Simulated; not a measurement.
# RhCu2, r2SCAN: a self-consistent calculation at fixed positions

Program: an electronic-structure code (development build), plane waves with its own PAW datasets. The cell is a known structure type with other elements put in, then strained and with its atoms displaced. It was generated, and needn't be a real material.

## Input

Lengths are in Å, energies in eV and positions fractional. Keys for the starting density, mixing and convergence are left out.

```yaml
crystal:
  lattice:
    - [3.8556, -0.028484, 0.023695]
    - [-0.028484, 3.892066, -0.040549]
    - [0.015609, -0.026712, 2.495818]
  atoms:
    - { symbol: Rh, position: [0.943643, 0.973008, 0.013788] }
    - { symbol: Cu, position: [0.022697, 0.468366, 0.534114] }
    - { symbol: Cu, position: [0.488218, 0.940872, 0.579633] }
kpoints:
  mp_grid: { grid: [5, 5, 7], shift: [0.5, 0.5, 0.0] }
magnetization:
  spin_polarized: false
scf:
  occupations: { method: cold, width: 0.0231 }
  lower_state_search: "off"
hamiltonian:
  pseudopotentials: { kind: paw }
  xc: r2scan
basis:
  ecutwfc: 500
```

## Result

- Free energy: -19674.9685 eV per cell, -6558.3228 eV per atom (its zero depends on the PAW datasets)
- Energy extrapolated to zero smearing: -19674.9685 eV per cell
- Valence electrons: 55
- k-points at the start of the run: 88
- Spin: not polarised

Electrons near each atom are the smooth valence density's integral over a sphere (radii in Å: Rh 1.40, Cu 1.40). The spheres may overlap, only waves up to 11 Å⁻¹ are summed, and the values aren't ionic charges.

| Atom | Electrons |
|---|---|
| Rh 1 | 17.29 |
| Cu 2 | 19.24 |
| Cu 3 | 19.55 |

Long-wave Fourier components of the smooth valence density, as its integral over the cell times exp(-iG·r), in electrons:

| h k l | d, Å | Re | Im |
|---|---|---|---|
| 0 1 0 | 3.891 | 11.8 | 4.81 |
| 1 0 0 | 3.855 | 11.8 | 0.96 |
| 1 -1 0 | 2.759 | -16.8 | 10.6 |
| 1 1 0 | 2.719 | -17.9 | -1.86 |
| 0 0 1 | 2.495 | -15.6 | 8.40 |
| 0 1 -1 | 2.121 | 10.3 | -2.50 |
| 1 0 1 | 2.107 | 6.65 | 1.14 |
| 1 0 -1 | 2.083 | 4.56 | 8.54 |
| 0 1 1 | 2.081 | 7.16 | 1.93 |
| 0 2 0 | 1.946 | 24.4 | 13.9 |
| 2 0 0 | 1.927 | 26.3 | 2.57 |
| 1 -1 1 | 1.873 | 22.7 | -12.8 |
| 1 1 -1 | 1.844 | 21.3 | 14.8 |
| 1 1 1 | 1.833 | 26.2 | 0.20 |

This state isn't known to be the ground state.
